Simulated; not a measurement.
# LiRuF6, revPBE with spin-orbit coupling: a self-consistent calculation at fixed positions

Program: an electronic-structure code (development build), plane waves with its own PAW datasets. The cell is a known structure type with other elements put in, at an estimated volume. It was generated, and needn't be a real material.

## Input

Lengths are in Å, energies in eV and positions fractional. Keys for the starting density, mixing and convergence are left out.

```yaml
crystal:
  lattice:
    - [2.54534706, 4.40867094, 0.0]
    - [-2.54534706, 4.40867094, 0.0]
    - [-2.54534706, 1.46955328, 4.56821607]
  atoms:
    - { symbol: Li, position: [0.5, 0.0, 0.5] }
    - { symbol: Ru, position: [0.0, 0.0, 0.0], spin: 2, spin_axis: [0.5, 0.86603, 0.0] }
    - { symbol: F, position: [0.238, 0.1248, 0.7609] }
    - { symbol: F, position: [0.6372, 0.4771, 0.7609] }
    - { symbol: F, position: [0.8857, 0.8763, 0.7609] }
    - { symbol: F, position: [0.762, 0.8752, 0.2391] }
    - { symbol: F, position: [0.3628, 0.5229, 0.2391] }
    - { symbol: F, position: [0.1143, 0.1237, 0.2391] }
kpoints:
  mp_grid: { grid: [4, 5, 4], shift: [0.5, 0.0, 0.5] }
magnetization:
  noncollinear: true
  spin_orbit: true
scf:
  occupations: { method: fermi_dirac, width: 0.0959 }
hamiltonian:
  pseudopotentials: { kind: paw_fr }
  xc: revpbe
basis:
  ecutwfc: 420
```

## Result

- Free energy: -10950.2799 eV per cell, -1368.7850 eV per atom (its zero depends on the PAW datasets)
- Energy extrapolated to zero smearing: -10950.2789 eV per cell
- Valence electrons: 61
- k-points at the start of the run: 40
- Spin: spinor wavefunctions
- Total spin moment of the cell: about (1.5, 2.6, 0.0) μB

Electrons near each atom are the smooth valence density's integral over a sphere (radii in Å: Li 1.40, Ru 1.40, F 0.96). The spheres may overlap, only waves up to 11 Å⁻¹ are summed, and the values aren't ionic charges. The spin moments are the program's own, under a smooth weight round each atom that overlaps its neighbours', so an atom can show some of a neighbour's spin and they needn't add up to the total.

| Atom | Electrons | Spin moment (x, y, z), μB |
|---|---|---|
| Li 1 | 3.19 | 0.01, 0.02, 0.00 |
| Ru 2 | 16.01 | 0.93, 1.61, 0.00 |
| F 3 | 6.71 | 0.14, 0.24, 0.00 |
| F 4 | 6.71 | 0.14, 0.24, 0.00 |
| F 5 | 6.71 | 0.14, 0.24, 0.00 |
| F 6 | 6.71 | 0.14, 0.24, 0.00 |
| F 7 | 6.71 | 0.14, 0.24, 0.00 |
| F 8 | 6.71 | 0.14, 0.24, 0.00 |

Long-wave Fourier components of the smooth valence density, as its integral over the cell times exp(-iG·r), in electrons:

| h k l | d, Å | Re | Im |
|---|---|---|---|
| 0 0 1 | 4.568 | 12.5 | 0.00 |
| 1 1 0 | 4.197 | 11.7 | 0.00 |
| 1 0 0 | 4.197 | 11.7 | 0.00 |
| 0 1 1 | 4.197 | 11.7 | 0.00 |
| 1 0 -1 | 3.708 | 17.9 | 0.00 |
| 0 1 0 | 3.708 | 17.9 | 0.00 |
| 1 1 1 | 3.708 | 17.9 | 0.00 |
| 1 1 -1 | 2.705 | 5.98 | 0.00 |
| 0 1 2 | 2.705 | 5.98 | 0.00 |
| 1 0 1 | 2.705 | 5.98 | 0.00 |
| 2 1 0 | 2.545 | -4.08 | 0.00 |
| 1 2 1 | 2.545 | -4.08 | 0.00 |
| 1 -1 -1 | 2.545 | -4.08 | 0.00 |
| 0 1 -1 | 2.328 | 4.43 | 0.00 |

This state isn't known to be the ground state.
